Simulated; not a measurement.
# Co2B2Nd, PBE: a self-consistent calculation at fixed positions

Program: an electronic-structure code (development build), plane waves with its own PAW datasets. The cell matches entry 1511000 of the Crystallography Open Database, at 1.049 times its volume per atom.

## Input

Lengths are in Å, energies in eV and positions fractional. Keys for the starting density, mixing and convergence are left out.

```yaml
crystal:
  lattice:
    - [-1.82201088, 1.82201088, 4.95235362]
    - [1.82201088, -1.82201088, 4.95235362]
    - [1.82201088, 1.82201088, -4.95235362]
  atoms:
    - { symbol: Co, position: [0.75, 0.25, 0.5] }
    - { symbol: Co, position: [0.25, 0.75, 0.5] }
    - { symbol: B, position: [0.375, 0.375, 0.0] }
    - { symbol: B, position: [0.625, 0.625, 0.0] }
    - { symbol: Nd, position: [0.0, 0.0, 0.0] }
kpoints:
  mp_grid: { grid: [5, 5, 7], shift: [0.5, 0.5, 0.0] }
magnetization:
  spin_polarized: true
scf:
  occupations: { method: fermi_dirac }
hamiltonian:
  pseudopotentials: { kind: paw }
  xc: pbe
basis:
  ecutwfc: 420
```

## Result

- Free energy: -17896.4495 eV per cell, -3579.2899 eV per atom (its zero depends on the PAW datasets)
- Energy extrapolated to zero smearing: -17896.3464 eV per cell
- Valence electrons: 54
- k-points at the start of the run: 88 (the crystal's symmetry wasn't imposed)
- Spin: collinear
- Total spin moment of the cell: about 2.9 μB

Electrons near each atom are the smooth valence density's integral over a sphere (radii in Å: Co 1.39, B 1.15, Nd 1.40). The spheres may overlap, only waves up to 11 Å⁻¹ are summed, and the values aren't ionic charges. The spin moments are the program's own, from other spheres that don't overlap.

| Atom | Electrons | Spin moment, μB |
|---|---|---|
| Co 1 | 16.99 | -0.16 |
| Co 2 | 16.99 | -0.16 |
| B 3 | 2.66 | 0.00 |
| B 4 | 2.66 | 0.00 |
| Nd 5 | 11.66 | 3.03 |

Long-wave Fourier components of the smooth valence density, as its integral over the cell times exp(-iG·r), in electrons:

| h k l | d, Å | Re | Im |
|---|---|---|---|
| 1 1 -1 | 4.952 | -19.9 | 0.00 |
| 0 1 0 | 3.420 | 5.31 | 0.00 |
| 0 1 -1 | 3.420 | 5.31 | 0.00 |
| 1 0 0 | 3.420 | 5.31 | 0.00 |
| 1 0 -1 | 3.420 | 5.31 | 0.00 |
| 1 -1 0 | 2.577 | -15.8 | 0.00 |
| 0 0 1 | 2.577 | -15.8 | 0.00 |
| 2 2 -2 | 2.476 | 25.4 | 0.00 |
| 1 2 -2 | 2.447 | 6.09 | 0.00 |
| 1 2 -1 | 2.447 | 6.09 | 0.00 |
| 2 1 -1 | 2.447 | 6.09 | 0.00 |
| 2 1 -2 | 2.447 | 6.09 | 0.00 |
| 0 2 -1 | 2.286 | 25.5 | 0.00 |
| 1 1 0 | 2.286 | 25.5 | 0.00 |

This state isn't known to be the ground state. An open f shell has many self-consistent states, and a run often ends in a higher one.
